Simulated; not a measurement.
# HgN2Cl2Cu3SbSe4, revPBE: a self-consistent calculation at fixed positions

Program: an electronic-structure code (development build), plane waves with its own PAW datasets. The cell is a stack of two films. It was generated, and needn't be a real material.

## Input

Lengths are in Å, energies in eV and positions fractional. Keys for the starting density, mixing and convergence are left out.

```yaml
crystal:
  lattice:
    - [5.834054, 0.038074, 0.006181]
    - [-0.038074, -5.827351, 0.069246]
    - [0.010833, -0.121352, 10.288936]
  atoms:
    - { symbol: Hg, position: [0.035585, 0.577707, 0.105915] }
    - { symbol: "N", position: [0.770417, 0.828785, 0.096985] }
    - { symbol: "N", position: [0.26538, 0.332382, 0.101708] }
    - { symbol: Cl, position: [0.258109, 0.836868, 0.306747] }
    - { symbol: Cl, position: [0.77273, 0.330105, 0.303541] }
    - { symbol: Cu, position: [0.101999, 0.714865, 0.516296] }
    - { symbol: Sb, position: [0.596627, 0.219132, 0.513695] }
    - { symbol: Se, position: [0.343752, 0.969294, 0.662827] }
    - { symbol: Se, position: [0.855357, 0.986841, 0.91942] }
    - { symbol: Se, position: [0.866117, 0.473383, 0.659358] }
    - { symbol: Se, position: [0.372769, 0.441148, 0.927379] }
    - { symbol: Cu, position: [0.096896, 0.223151, 0.788931] }
    - { symbol: Cu, position: [0.608993, 0.707936, 0.787108] }
kpoints:
  mp_grid: { grid: [3, 3, 2], shift: [0.5, 0.5, 0.0] }
magnetization:
  spin_polarized: true
scf:
  occupations: { method: fermi_dirac, width: 0.1336 }
hamiltonian:
  pseudopotentials: { kind: paw }
  xc: revpbe
basis:
  ecutwfc: 420
```

## Result

- Free energy: -65023.7045 eV per cell, -5001.8234 eV per atom (its zero depends on the PAW datasets)
- Energy extrapolated to zero smearing: -65023.4897 eV per cell
- Valence electrons: 180
- k-points at the start of the run: 10
- Spin: collinear
- Total spin moment of the cell: about 0.0 μB

Electrons near each atom are the smooth valence density's integral over a sphere (radii in Å: Hg 1.40, N 1.02, Cl 1.28, Cu 1.40, Sb 1.40, Se 1.40). The spheres may overlap, only waves up to 11 Å⁻¹ are summed, and the values aren't ionic charges. The spin moments are the program's own, from other spheres that don't overlap.

| Atom | Electrons | Spin moment, μB |
|---|---|---|
| Hg 1 | 18.76 | -0.02 |
| N 2 | 4.40 | 0.72 |
| N 3 | 4.56 | -0.61 |
| Cl 4 | 6.15 | 0.00 |
| Cl 5 | 6.18 | 0.00 |
| Cu 6 | 18.22 | 0.00 |
| Sb 7 | 12.96 | 0.01 |
| Se 8 | 15.07 | 0.00 |
| Se 9 | 14.94 | 0.05 |
| Se 10 | 15.09 | 0.00 |
| Se 11 | 15.01 | -0.07 |
| Cu 12 | 18.53 | 0.00 |
| Cu 13 | 18.37 | -0.01 |

Long-wave Fourier components of the smooth valence density, as its integral over the cell times exp(-iG·r), in electrons:

| h k l | d, Å | Re | Im |
|---|---|---|---|
| 0 0 1 | 10.287 | 5.62 | 49.3 |
| 1 0 0 | 5.834 | 22.4 | -6.42 |
| 0 1 0 | 5.826 | -17.2 | 8.87 |
| 0 0 2 | 5.143 | -0.33 | -9.33 |
| 0 1 1 | 5.122 | -4.26 | 5.71 |
| 1 0 1 | 5.080 | 4.18 | -6.22 |
| 1 0 -1 | 5.069 | 9.77 | 10.0 |
| 0 1 -1 | 5.019 | -15.2 | -10.9 |
| 1 -1 0 | 4.149 | -10.6 | -4.55 |
| 1 1 0 | 4.096 | -12.6 | 3.72 |
| 0 1 2 | 3.902 | 7.17 | 19.1 |
| 1 -1 -1 | 3.869 | 65.1 | 17.2 |
| 1 0 2 | 3.862 | -1.12 | -20.5 |
| 1 0 -2 | 3.853 | 11.5 | 11.5 |

This state isn't known to be the ground state.
